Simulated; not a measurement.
# S8Sc4Mn2, r2SCAN: a self-consistent calculation at fixed positions

Program: an electronic-structure code (development build), plane waves with its own PAW datasets. The cell is strained, with displaced atoms. It was generated, and needn't be a real material.

## Input

Lengths are in Å, energies in eV and positions fractional. Keys for the starting density, mixing and convergence are left out.

```yaml
crystal:
  lattice:
    - [-0.009995, 5.347746, 5.339675]
    - [5.191953, -0.04239, 5.372071]
    - [5.192634, 5.380823, -0.043072]
  atoms:
    - { symbol: S, position: [0.260424, 0.276463, 0.266747] }
    - { symbol: S, position: [0.313929, 0.735369, 0.713689] }
    - { symbol: S, position: [0.26652, 0.256687, 0.7311] }
    - { symbol: S, position: [0.74578, 0.289256, 0.724397] }
    - { symbol: S, position: [0.742756, 0.251953, 0.236984] }
    - { symbol: S, position: [0.745184, 0.743595, 0.734306] }
    - { symbol: S, position: [0.228011, 0.724817, 0.288685] }
    - { symbol: S, position: [0.760116, 0.708176, 0.301864] }
    - { symbol: Sc, position: [0.471248, 0.54314, 0.50473] }
    - { symbol: Sc, position: [0.998851, 0.488794, 0.52088] }
    - { symbol: Sc, position: [0.530943, 0.489369, 0.976426] }
    - { symbol: Sc, position: [0.523069, 0.017571, 0.491902] }
    - { symbol: Mn, position: [0.159618, 0.096379, 0.127189] }
    - { symbol: Mn, position: [0.854139, 0.865458, 0.859544] }
kpoints:
  mp_grid: { grid: [3, 3, 3], shift: [0.0, 0.5, 0.5] }
magnetization:
  spin_polarized: false
scf:
  occupations: { method: gaussian, width: 0.0126 }
  lower_state_search: "off"
hamiltonian:
  pseudopotentials: { kind: paw }
  xc: r2scan
basis:
  ecutwfc: 500
```

## Result

- Free energy: -23632.3126 eV per cell, -1688.0223 eV per atom (its zero depends on the PAW datasets)
- Energy extrapolated to zero smearing: -23632.3118 eV per cell
- Valence electrons: 122
- k-points at the start of the run: 14
- Spin: not polarised

Electrons near each atom are the smooth valence density's integral over a sphere (radii in Å: S 1.32, Sc 1.40, Mn 1.40). The spheres may overlap, only waves up to 11 Å⁻¹ are summed, and the values aren't ionic charges.

| Atom | Electrons |
|---|---|
| S 1 | 5.42 |
| S 2 | 5.59 |
| S 3 | 5.44 |
| S 4 | 5.49 |
| S 5 | 5.40 |
| S 6 | 5.63 |
| S 7 | 5.47 |
| S 8 | 5.43 |
| Sc 9 | 9.90 |
| Sc 10 | 9.81 |
| Sc 11 | 9.61 |
| Sc 12 | 9.59 |
| Mn 13 | 14.04 |
| Mn 14 | 14.03 |

Long-wave Fourier components of the smooth valence density, as the integral over the cell of the density times exp(-iG·r), in electrons:

| h k l | d, Å | Re | Im |
|---|---|---|---|
| 0 0 1 | 6.169 | -6.59 | 3.25 |
| 0 1 0 | 6.168 | -3.32 | 2.51 |
| 1 0 0 | 6.120 | -4.88 | 1.35 |
| 1 1 1 | 6.105 | 1.06 | -3.80 |
| 1 0 1 | 5.385 | -6.13 | -0.15 |
| 1 1 0 | 5.377 | -2.98 | -1.05 |
| 0 1 1 | 5.197 | 0.40 | -6.41 |
| 0 1 -1 | 3.832 | 24.1 | 0.56 |
| 2 1 1 | 3.779 | -21.8 | 1.05 |
| 1 -1 0 | 3.743 | 21.5 | -2.05 |
| 1 0 -1 | 3.741 | 23.6 | 2.61 |
| 1 1 2 | 3.736 | -22.8 | -3.78 |
| 1 2 1 | 3.733 | -23.8 | -13.4 |
| 1 -1 1 | 3.249 | 22.5 | -5.04 |

This state isn't known to be the ground state. Spin polarisation was switched off, and a magnetic state may lie much lower.
